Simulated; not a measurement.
# SO3, HSE06: a self-consistent calculation at fixed positions

Program: an electronic-structure code (development build), plane waves with its own PAW datasets. The system is an isolated atom, molecule or cluster in a periodic box.

## Input

Lengths are in Å, energies in eV and positions fractional. Keys for the starting density, mixing and convergence are left out.

```yaml
crystal:
  lattice:
    - [10.477481, 0.0, 0.0]
    - [0.0, 10.477481, 0.0]
    - [0.0, 0.0, 10.477481]
  atoms:
    - { symbol: S, position: [0.5, 0.5, 0.5] }
    - { symbol: O, position: [0.633051424, 0.5, 0.5] }
    - { symbol: O, position: [0.433474288, 0.615225913, 0.5] }
    - { symbol: O, position: [0.433474288, 0.384774087, 0.5] }
kpoints:
  mp_grid: { grid: [1, 1, 1], shift: [0, 0, 0] }
magnetization:
  spin_polarized: false
scf:
  occupations: { method: gaussian, width: 0.1377 }
hamiltonian:
  pseudopotentials: { kind: paw }
  xc: hse06
basis:
  ecutwfc: 420
```

## Result

- Free energy: -2600.3188 eV per cell, -650.0797 eV per atom (its zero depends on the PAW datasets)
- Valence electrons: 24
- k-points at the start of the run: 1
- Spin: not polarised

Electrons near each atom are the smooth valence density's integral over a sphere (radii in Å: S 1.32, O 0.95). The spheres may overlap, only waves up to 11 Å⁻¹ are summed, and the values aren't ionic charges.

| Atom | Electrons |
|---|---|
| S 1 | 9.99 |
| O 2 | 5.97 |
| O 3 | 5.97 |
| O 4 | 5.97 |

Long-wave Fourier components of the smooth valence density, as its integral over the cell times exp(-iG·r), in electrons:

| h k l | d, Å | Re | Im |
|---|---|---|---|
| 0 0 1 | 10.477 | -23.1 | 0.00 |
| 0 1 0 | 10.477 | -20.0 | 0.00 |
| 1 0 0 | 10.477 | -20.0 | -0.42 |
| 0 1 1 | 7.409 | 19.3 | 0.00 |
| 0 1 -1 | 7.409 | 19.3 | 0.00 |
| 1 0 1 | 7.409 | 19.3 | 0.41 |
| 1 0 -1 | 7.409 | 19.3 | 0.41 |
| 1 1 0 | 7.409 | 16.5 | -0.79 |
| 1 -1 0 | 7.409 | 16.5 | -0.79 |
| 1 1 1 | 6.049 | -15.9 | 0.76 |
| 1 1 -1 | 6.049 | -15.9 | 0.76 |
| 1 -1 1 | 6.049 | -15.9 | 0.76 |
| 1 -1 -1 | 6.049 | -15.9 | 0.76 |
| 0 0 2 | 5.239 | 20.8 | 0.00 |

This state isn't known to be the ground state.
